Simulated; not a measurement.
# O10Sr2CsTi3, PBE: a self-consistent calculation at fixed positions

Program: an electronic-structure code (development build), plane waves with its own PAW datasets. The cell is a known structure type with other elements put in, then strained and with its atoms displaced. It was generated, and needn't be a real material.

## Input

Lengths are in Å, energies in eV and positions fractional. Keys for the starting density, mixing and convergence are left out.

```yaml
crystal:
  lattice:
    - [3.80818, -0.109918, -0.003424]
    - [-0.109918, 3.912035, 0.018694]
    - [-0.013642, 0.074486, 15.310935]
  atoms:
    - { symbol: O, position: [0.009288, 0.516037, 0.256664] }
    - { symbol: O, position: [0.501416, 0.999106, 0.256851] }
    - { symbol: O, position: [8.3e-05, 0.507133, 0.744553] }
    - { symbol: O, position: [0.498256, 0.01321, 0.746001] }
    - { symbol: Sr, position: [0.505326, 0.501152, 0.140506] }
    - { symbol: Sr, position: [0.498825, 0.496114, 0.855321] }
    - { symbol: O, position: [0.003872, 0.002089, 0.398443] }
    - { symbol: O, position: [0.001224, 0.997971, 0.601846] }
    - { symbol: Cs, position: [0.4815, 0.484056, 0.498789] }
    - { symbol: Ti, position: [0.998908, 0.00441, 0.28327] }
    - { symbol: Ti, position: [0.006128, 0.003564, 0.718349] }
    - { symbol: O, position: [0.004701, 0.998244, 0.126536] }
    - { symbol: O, position: [0.008266, 0.01483, 0.874665] }
    - { symbol: O, position: [0.99968, 0.490307, 0.001879] }
    - { symbol: O, position: [0.489613, 0.995342, 0.003426] }
    - { symbol: Ti, position: [0.000292, 0.01942, 0.000516] }
kpoints:
  mp_grid: { grid: [5, 5, 2], shift: [0.0, 0.0, 0.5] }
magnetization:
  spin_polarized: false
scf:
  occupations: { method: fermi_dirac }
  lower_state_search: "off"
hamiltonian:
  pseudopotentials: { kind: paw }
  xc: pbe
basis:
  ecutwfc: 420
```

## Result

- Free energy: -25948.1252 eV per cell, -1621.7578 eV per atom (its zero depends on the PAW datasets)
- Energy extrapolated to zero smearing: -25947.9314 eV per cell
- Valence electrons: 125
- k-points at the start of the run: 25
- Spin: not polarised

Electrons near each atom are the smooth valence density's integral over a sphere (radii in Å: O 0.95, Sr 1.40, Cs 1.40, Ti 1.40). The spheres may overlap, only waves up to 11 Å⁻¹ are summed, and the values aren't ionic charges.

| Atom | Electrons |
|---|---|
| O 1 | 5.62 |
| O 2 | 5.65 |
| O 3 | 5.64 |
| O 4 | 5.67 |
| Sr 5 | 8.07 |
| Sr 6 | 8.09 |
| O 7 | 5.58 |
| O 8 | 5.56 |
| Cs 9 | 6.70 |
| Ti 10 | 12.06 |
| Ti 11 | 11.99 |
| O 12 | 5.61 |
| O 13 | 5.62 |
| O 14 | 5.68 |
| O 15 | 5.70 |
| Ti 16 | 12.37 |

Long-wave Fourier components of the smooth valence density, as its integral over the cell times exp(-iG·r), in electrons:

| h k l | d, Å | Re | Im |
|---|---|---|---|
| 0 0 1 | 15.310 | 20.2 | -0.14 |
| 0 0 2 | 7.655 | -13.7 | 0.05 |
| 0 0 3 | 5.104 | 10.9 | -1.43 |
| 0 1 0 | 3.907 | 29.4 | -2.27 |
| 0 0 4 | 3.828 | 25.2 | -1.79 |
| 1 0 0 | 3.804 | 29.3 | -1.85 |
| 0 1 1 | 3.795 | 2.06 | -1.25 |
| 0 1 -1 | 3.777 | -0.20 | -0.86 |
| 1 0 -1 | 3.693 | 0.51 | 0.20 |
| 1 0 1 | 3.690 | 1.28 | 0.10 |
| 0 1 2 | 3.494 | -4.69 | -1.39 |
| 0 1 -2 | 3.467 | -6.19 | -1.56 |
| 1 0 -2 | 3.408 | -5.48 | -0.39 |
| 1 0 2 | 3.404 | -4.91 | -0.21 |

This state isn't known to be the ground state.
